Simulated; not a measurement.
# FeKS2O8, r2SCAN: a self-consistent calculation at fixed positions

Program: an electronic-structure code (development build), plane waves with its own PAW datasets. The cell matches entry 9000254 of the Crystallography Open Database, at 0.999 times its volume per atom.

## Input

Lengths are in Å, energies in eV and positions fractional. Keys for the starting density, mixing and convergence are left out.

```yaml
crystal:
  lattice:
    - [4.075022, 2.575882, 0.0]
    - [4.075022, -2.575882, 0.0]
    - [0.672669, 0.0, -7.846327]
  atoms:
    - { symbol: Fe, position: [0.0, 0.0, 0.0] }
    - { symbol: K, position: [0.0, 0.0, 0.5] }
    - { symbol: S, position: [0.3701, 0.3701, 0.798] }
    - { symbol: S, position: [0.6299, 0.6299, 0.202] }
    - { symbol: O, position: [0.2371, 0.2371, 0.9374] }
    - { symbol: O, position: [0.7629, 0.7629, 0.0626] }
    - { symbol: O, position: [0.3128, 0.3128, 0.6298] }
    - { symbol: O, position: [0.6872, 0.6872, 0.3702] }
    - { symbol: O, position: [0.7066, 0.2416, 0.8193] }
    - { symbol: O, position: [0.7584, 0.2934, 0.1807] }
    - { symbol: O, position: [0.2934, 0.7584, 0.1807] }
    - { symbol: O, position: [0.2416, 0.7066, 0.8193] }
kpoints:
  mp_grid: { grid: [4, 4, 3], shift: [0.0, 0.0, 0.5] }
magnetization:
  spin_polarized: false
scf:
  occupations: { method: fermi_dirac }
  lower_state_search: "off"
hamiltonian:
  pseudopotentials: { kind: paw }
  xc: r2scan
basis:
  ecutwfc: 500
```

## Result

- Free energy: -12386.1230 eV per cell, -1032.1769 eV per atom (its zero depends on the PAW datasets)
- Energy extrapolated to zero smearing: -12386.0259 eV per cell
- Valence electrons: 85
- k-points at the start of the run: 17
- Spin: not polarised

Electrons near each atom are the smooth valence density's integral over a sphere (radii in Å: Fe 1.40, K 1.40, S 1.32, O 0.95). The spheres may overlap, only waves up to 11 Å⁻¹ are summed, and the values aren't ionic charges.

| Atom | Electrons |
|---|---|
| Fe 1 | 15.99 |
| K 2 | 7.81 |
| S 3 | 10.26 |
| S 4 | 10.26 |
| O 5 | 5.99 |
| O 6 | 5.99 |
| O 7 | 5.98 |
| O 8 | 5.98 |
| O 9 | 5.97 |
| O 10 | 5.97 |
| O 11 | 5.97 |
| O 12 | 5.97 |

Long-wave Fourier components of the smooth valence density, as its integral over the cell times exp(-iG·r), in electrons:

| h k l | d, Å | Re | Im |
|---|---|---|---|
| 0 0 1 | 7.846 | 22.4 | 0.00 |
| 0 1 0 | 4.350 | 9.27 | 0.00 |
| 1 0 0 | 4.350 | 9.27 | 0.00 |
| 1 1 0 | 4.060 | 20.7 | 0.00 |
| 0 0 2 | 3.923 | 6.97 | 0.00 |
| 0 1 1 | 3.881 | 23.2 | 0.00 |
| 1 0 1 | 3.881 | 23.2 | 0.00 |
| 1 1 1 | 3.739 | -6.09 | 0.00 |
| 0 1 -1 | 3.733 | -7.41 | 0.00 |
| 1 0 -1 | 3.733 | -7.41 | 0.00 |
| 1 1 -1 | 3.486 | 25.1 | 0.00 |
| 0 1 2 | 2.982 | 20.6 | 0.00 |
| 1 0 2 | 2.982 | 20.6 | 0.00 |
| 1 1 2 | 2.950 | 0.28 | 0.00 |

This state isn't known to be the ground state.
